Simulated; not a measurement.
# W2Co6, PBE: a self-consistent calculation at fixed positions

Program: an electronic-structure code (development build), plane waves with its own PAW datasets. The cell is a known structure type with other elements put in, then strained and with its atoms displaced. It was generated, and needn't be a real material.

## Input

Lengths are in Å, energies in eV and positions fractional. Keys for the starting density, mixing and convergence are left out.

```yaml
crystal:
  lattice:
    - [5.409264, -0.037853, -0.034631]
    - [-2.737414, 4.490708, 0.053443]
    - [-0.027792, 0.033479, 4.247108]
  atoms:
    - { symbol: W, position: [0.330331, 0.722481, 0.2396] }
    - { symbol: W, position: [0.639849, 0.321333, 0.728102] }
    - { symbol: Co, position: [0.844194, 0.676262, 0.212864] }
    - { symbol: Co, position: [0.162495, 0.848203, 0.77362] }
    - { symbol: Co, position: [0.38143, 0.211186, 0.265579] }
    - { symbol: Co, position: [0.096699, 0.315363, 0.769459] }
    - { symbol: Co, position: [0.812496, 0.179552, 0.200311] }
    - { symbol: Co, position: [0.728571, 0.916331, 0.768898] }
kpoints:
  mp_grid: { grid: [4, 4, 4], shift: [0.0, 0.5, 0.5] }
magnetization:
  spin_polarized: false
scf:
  occupations: { method: fermi_dirac }
  lower_state_search: "off"
hamiltonian:
  pseudopotentials: { kind: paw }
  xc: pbe
basis:
  ecutwfc: 420
```

## Result

- Free energy: -51523.8623 eV per cell, -6440.4828 eV per atom (its zero depends on the PAW datasets)
- Energy extrapolated to zero smearing: -51523.6839 eV per cell
- Valence electrons: 130
- k-points at the start of the run: 32
- Spin: not polarised

Electrons near each atom are the smooth valence density's integral over a sphere (radii in Å: W 1.40, Co 1.39). The spheres may overlap, only waves up to 11 Å⁻¹ are summed, and the values aren't ionic charges.

| Atom | Electrons |
|---|---|
| W 1 | 12.42 |
| W 2 | 12.66 |
| Co 3 | 16.93 |
| Co 4 | 17.08 |
| Co 5 | 17.17 |
| Co 6 | 17.25 |
| Co 7 | 17.29 |
| Co 8 | 17.42 |

Long-wave Fourier components of the smooth valence density, as its integral over the cell times exp(-iG·r), in electrons:

| h k l | d, Å | Re | Im |
|---|---|---|---|
| 1 -1 0 | 4.657 | -5.36 | -3.29 |
| 1 0 0 | 4.599 | 9.28 | 8.45 |
| 0 1 0 | 4.471 | 12.5 | -7.68 |
| 0 0 1 | 4.246 | 11.3 | 0.72 |
| 1 -1 -1 | 3.168 | 12.5 | 2.95 |
| 1 0 -1 | 3.124 | 0.57 | -7.30 |
| 1 0 1 | 3.116 | 12.7 | 16.8 |
| 1 -1 1 | 3.108 | -15.8 | 4.91 |
| 0 1 1 | 3.104 | -0.90 | 11.2 |
| 0 1 -1 | 3.055 | 5.41 | -5.93 |
| 2 -1 0 | 2.704 | -13.2 | 12.6 |
| 1 -2 0 | 2.626 | -14.4 | 5.35 |
| 1 1 0 | 2.595 | -3.43 | 10.2 |
| 2 -2 0 | 2.329 | -39.6 | -10.6 |

This state isn't known to be the ground state.
